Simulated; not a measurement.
# Rb2KF6V, PBE: a self-consistent calculation at fixed positions

Program: an electronic-structure code (development build), plane waves with its own PAW datasets. The cell is strained, with displaced atoms. It was generated, and needn't be a real material.

## Input

Lengths are in Å, energies in eV and positions fractional. Keys for the starting density, mixing and convergence are left out.

```yaml
crystal:
  lattice:
    - [-0.182681, 4.244673, 4.517953]
    - [4.207054, -0.146705, 4.481976]
    - [4.124245, 4.125888, -0.063896]
  atoms:
    - { symbol: Rb, position: [0.286155, 0.238692, 0.291601] }
    - { symbol: Rb, position: [0.772267, 0.752681, 0.731945] }
    - { symbol: K, position: [0.482105, 0.532394, 0.471961] }
    - { symbol: F, position: [0.746194, 0.221003, 0.242078] }
    - { symbol: F, position: [0.227282, 0.813313, 0.208915] }
    - { symbol: F, position: [0.196206, 0.790447, 0.791825] }
    - { symbol: F, position: [0.783495, 0.215132, 0.820855] }
    - { symbol: F, position: [0.19674, 0.241158, 0.772207] }
    - { symbol: F, position: [0.750984, 0.796788, 0.238342] }
    - { symbol: V, position: [0.02032, 0.98949, 0.985071] }
kpoints:
  mp_grid: { grid: [4, 4, 4], shift: [0.0, 0.0, 0.0] }
magnetization:
  spin_polarized: false
scf:
  occupations: { method: tetrahedron }
  lower_state_search: "off"
hamiltonian:
  pseudopotentials: { kind: paw }
  xc: pbe
basis:
  ecutwfc: 420
```

## Result

- Free energy: -15844.0272 eV per cell, -1584.4027 eV per atom (its zero depends on the PAW datasets)
- Valence electrons: 82
- k-points at the start of the run: 36
- Spin: not polarised

Electrons near each atom are the smooth valence density's integral over a sphere (radii in Å: Rb 1.40, K 1.40, F 0.96, V 1.40). The spheres may overlap, only waves up to 11 Å⁻¹ are summed, and the values aren't ionic charges.

| Atom | Electrons |
|---|---|
| Rb 1 | 7.48 |
| Rb 2 | 7.46 |
| K 3 | 8.04 |
| F 4 | 6.73 |
| F 5 | 6.78 |
| F 6 | 6.84 |
| F 7 | 6.79 |
| F 8 | 6.73 |
| F 9 | 6.71 |
| V 10 | 14.16 |

Long-wave Fourier components of the smooth valence density, as its integral over the cell times exp(-iG·r), in electrons:

| h k l | d, Å | Re | Im |
|---|---|---|---|
| 1 0 0 | 5.149 | 9.50 | -1.26 |
| 0 1 0 | 5.095 | 13.4 | 1.30 |
| 0 0 1 | 4.952 | 9.07 | -0.89 |
| 1 1 1 | 4.859 | 14.5 | -1.34 |
| 1 1 0 | 4.531 | 17.9 | 0.42 |
| 1 0 1 | 4.252 | 19.5 | 8.40 |
| 0 1 1 | 4.250 | 18.0 | -0.62 |
| 1 0 -1 | 3.136 | 12.3 | -7.69 |
| 0 1 -1 | 3.112 | 13.3 | 0.39 |
| 1 -1 0 | 3.104 | 12.5 | -1.47 |
| 2 1 1 | 3.089 | 12.0 | 0.02 |
| 1 2 1 | 3.065 | 12.1 | -3.80 |
| 1 1 2 | 2.916 | 12.0 | 3.30 |
| 2 1 0 | 2.728 | -0.44 | -2.49 |

This state isn't known to be the ground state.
